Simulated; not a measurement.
# VBa15O16, r2SCAN: a self-consistent calculation at fixed positions

Program: an electronic-structure code (development build), plane waves with its own PAW datasets. The cell is a crystal's, with a point defect. It was generated, and needn't be a real material.

## Input

Lengths are in Å, energies in eV and positions fractional. Keys for the starting density, mixing and convergence are left out.

```yaml
crystal:
  lattice:
    - [-5.59044471, 5.59044471, 5.59044471]
    - [5.59044471, -5.59044471, 5.59044471]
    - [5.59044471, 5.59044471, -5.59044471]
  atoms:
    - { symbol: V, position: [0.0, 0.0, 0.0], spin: 2.0 }
    - { symbol: Ba, position: [0.0, 0.25, 0.75] }
    - { symbol: Ba, position: [0.0, 0.5, 0.5] }
    - { symbol: Ba, position: [0.0, 0.75, 0.25] }
    - { symbol: Ba, position: [0.25, 0.0, 0.75] }
    - { symbol: Ba, position: [0.25, 0.25, 0.5] }
    - { symbol: Ba, position: [0.25, 0.5, 0.25] }
    - { symbol: Ba, position: [0.25, 0.75, 0.0] }
    - { symbol: Ba, position: [0.5, 0.0, 0.5] }
    - { symbol: Ba, position: [0.5, 0.25, 0.25] }
    - { symbol: Ba, position: [0.5, 0.5, 0.0] }
    - { symbol: Ba, position: [0.5, 0.75, 0.75] }
    - { symbol: Ba, position: [0.75, 0.0, 0.25] }
    - { symbol: Ba, position: [0.75, 0.25, 0.0] }
    - { symbol: Ba, position: [0.75, 0.5, 0.75] }
    - { symbol: Ba, position: [0.75, 0.75, 0.5] }
    - { symbol: O, position: [0.5, 0.5, 0.5] }
    - { symbol: O, position: [0.5, 0.75, 0.25] }
    - { symbol: O, position: [0.5, 0.0, 0.0] }
    - { symbol: O, position: [0.5, 0.25, 0.75] }
    - { symbol: O, position: [0.75, 0.5, 0.25] }
    - { symbol: O, position: [0.750332408, 0.750332408, 0.0] }
    - { symbol: O, position: [0.750332408, 0.0, 0.750332408] }
    - { symbol: O, position: [0.75, 0.25, 0.5] }
    - { symbol: O, position: [0.0, 0.5, 0.0] }
    - { symbol: O, position: [0.0, 0.750332408, 0.750332408] }
    - { symbol: O, position: [0.0, 0.0, 0.5] }
    - { symbol: O, position: [0.0, 0.249667592, 0.249667592] }
    - { symbol: O, position: [0.25, 0.5, 0.75] }
    - { symbol: O, position: [0.25, 0.75, 0.5] }
    - { symbol: O, position: [0.249667592, 0.0, 0.249667592] }
    - { symbol: O, position: [0.249667592, 0.249667592, 0.0] }
kpoints:
  mp_grid: { grid: [3, 3, 3], shift: [0.0, 0.0, 0.0] }
magnetization:
  spin_polarized: true
scf:
  occupations: { method: gaussian, width: 0.0119 }
hamiltonian:
  pseudopotentials: { kind: paw }
  xc: r2scan
basis:
  ecutwfc: 500
total_charge: 1
```

## Result

- Free energy: -101531.0281 eV per cell, -3172.8446 eV per atom (its zero depends on the PAW datasets)
- Energy extrapolated to zero smearing: -101531.0269 eV per cell
- Valence electrons: 258
- k-points at the start of the run: 4
- Spin: collinear

Electrons near each atom are the smooth valence density's integral over a sphere (radii in Å: V 1.40, Ba 1.40, O 0.95). The spheres may overlap, only waves up to 11 Å⁻¹ are summed, and the values aren't ionic charges. The spin moments are the program's own, from other spheres that don't overlap.

| Atom | Electrons | Spin moment, μB |
|---|---|---|
| V 1 | 11.28 | 2.65 |
| Ba 2 | 7.38 | 0.00 |
| Ba 3 | 7.38 | 0.00 |
| Ba 4 | 7.38 | 0.00 |
| Ba 5 | 7.38 | 0.00 |
| Ba 6 | 7.38 | 0.00 |
| Ba 7 | 7.38 | 0.00 |
| Ba 8 | 7.38 | 0.00 |
| Ba 9 | 7.38 | 0.00 |
| Ba 10 | 7.38 | 0.00 |
| Ba 11 | 7.38 | 0.00 |
| Ba 12 | 7.38 | 0.00 |
| Ba 13 | 7.38 | 0.00 |
| Ba 14 | 7.38 | 0.00 |
| Ba 15 | 7.38 | 0.00 |
| Ba 16 | 7.38 | 0.00 |
| O 17 | 5.59 | -0.08 |
| O 18 | 5.59 | -0.04 |
| O 19 | 5.59 | -0.08 |
| O 20 | 5.59 | -0.04 |
| O 21 | 5.59 | -0.04 |
| O 22 | 5.55 | -0.09 |
| O 23 | 5.55 | -0.09 |
| O 24 | 5.59 | -0.04 |
| O 25 | 5.59 | -0.08 |
| O 26 | 5.55 | -0.09 |
| O 27 | 5.59 | -0.08 |
| O 28 | 5.55 | -0.09 |
| O 29 | 5.59 | -0.04 |
| O 30 | 5.59 | -0.04 |
| O 31 | 5.55 | -0.09 |
| O 32 | 5.55 | -0.09 |

Long-wave Fourier components of the smooth valence density, as its integral over the cell times exp(-iG·r), in electrons:

| h k l | d, Å | Re | Im |
|---|---|---|---|
| 0 0 1 | 7.906 | 3.63 | 0.00 |
| 0 1 0 | 7.906 | 3.63 | 0.00 |
| 0 1 -1 | 7.906 | 3.63 | 0.00 |
| 1 0 0 | 7.906 | 3.63 | 0.00 |
| 1 0 -1 | 7.906 | 3.63 | 0.00 |
| 1 -1 0 | 7.906 | 3.63 | 0.00 |
| 1 1 -1 | 5.590 | 3.92 | 0.00 |
| 1 -1 1 | 5.590 | 3.92 | 0.00 |
| 1 -1 -1 | 5.590 | 3.92 | 0.00 |
| 0 2 -1 | 4.565 | 4.39 | 0.00 |
| 1 1 0 | 4.565 | 4.39 | 0.00 |
| 1 1 -2 | 4.565 | 4.39 | 0.00 |
| 2 0 -1 | 4.565 | 4.39 | 0.00 |
| 2 -1 0 | 4.565 | 4.39 | 0.00 |

This state isn't known to be the ground state.
